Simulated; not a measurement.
# Ni2Ge2Tm, RPBE +U with spin-orbit coupling: a self-consistent calculation at fixed positions

Program: an electronic-structure code (development build), plane waves with its own PAW datasets. The cell is a known structure type with other elements put in, at an estimated volume. It was generated, and needn't be a real material.

## Input

Lengths are in Å, energies in eV and positions fractional. Keys for the starting density, mixing and convergence are left out.

```yaml
crystal:
  lattice:
    - [0.0, 3.977399, 0.0]
    - [3.977399, 0.0, 0.0]
    - [1.9887, 1.9887, -4.835071]
  atoms:
    - { symbol: Ni, position: [0.75, 0.25, 0.5] }
    - { symbol: Ni, position: [0.25, 0.75, 0.5] }
    - { symbol: Ge, position: [0.375, 0.375, 0.25] }
    - { symbol: Ge, position: [0.625, 0.625, 0.75] }
    - { symbol: Tm, position: [0.0, 0.0, 0.0] }
kpoints:
  mp_grid: { grid: [5, 5, 4], shift: [0.0, 0.0, 0.0] }
magnetization:
  noncollinear: true
  spin_orbit: true
scf:
  occupations: { method: fermi_dirac }
hamiltonian:
  pseudopotentials: { kind: paw_fr }
  xc: rpbe
  hubbard:
    projectors: all-electron-ortho-atomic
    sites: [{ species: Ni, l: d, u_eff: 1.7 }]
basis:
  ecutwfc: 420
```

## Result

- Free energy: -33231.3519 eV per cell, -6646.2704 eV per atom (its zero depends on the PAW datasets)
- Energy extrapolated to zero smearing: -33231.1488 eV per cell
- Valence electrons: 87
- k-points at the start of the run: 33
- Spin: spinor wavefunctions, with every site's spin moment under 0.01 μB

Electrons near each atom are the smooth valence density's integral over a sphere (radii in Å: Ni 1.38, Ge 1.40, Tm 1.40). The spheres may overlap, only waves up to 11 Å⁻¹ are summed, and the values aren't ionic charges.

| Atom | Electrons |
|---|---|
| Ni 1 | 17.93 |
| Ni 2 | 17.93 |
| Ge 3 | 13.40 |
| Ge 4 | 13.40 |
| Tm 5 | 20.90 |

Eigenvalues of the Hubbard occupation matrices (spin and orbital together):

- Ni 1 3d: 0.88 0.88 0.89 0.89 0.89 0.89 0.91 0.91 0.91 0.91
- Ni 2 3d: 0.88 0.88 0.89 0.89 0.89 0.89 0.91 0.91 0.91 0.91

Long-wave Fourier components of the smooth valence density, as its integral over the cell times exp(-iG·r), in electrons:

| h k l | d, Å | Re | Im |
|---|---|---|---|
| 0 0 1 | 4.835 | -12.7 | 0.00 |
| 0 1 1 | 3.678 | 2.28 | 0.00 |
| 1 0 1 | 3.678 | 2.28 | 0.00 |
| 0 1 0 | 3.678 | 2.28 | 0.00 |
| 1 0 0 | 3.678 | 2.28 | 0.00 |
| 1 1 1 | 2.812 | 7.27 | 0.00 |
| 1 -1 0 | 2.812 | 7.27 | 0.00 |
| 0 1 2 | 2.504 | 26.2 | 0.00 |
| 0 1 -1 | 2.504 | 26.2 | 0.00 |
| 1 0 2 | 2.504 | 26.2 | 0.00 |
| 1 0 -1 | 2.504 | 26.2 | 0.00 |
| 1 1 0 | 2.431 | 37.9 | 0.00 |
| 1 1 2 | 2.431 | 37.9 | 0.00 |
| 1 -1 1 | 2.431 | 37.9 | 0.00 |

This state isn't known to be the ground state. An open f shell has many self-consistent states, and a run often ends in a higher one.
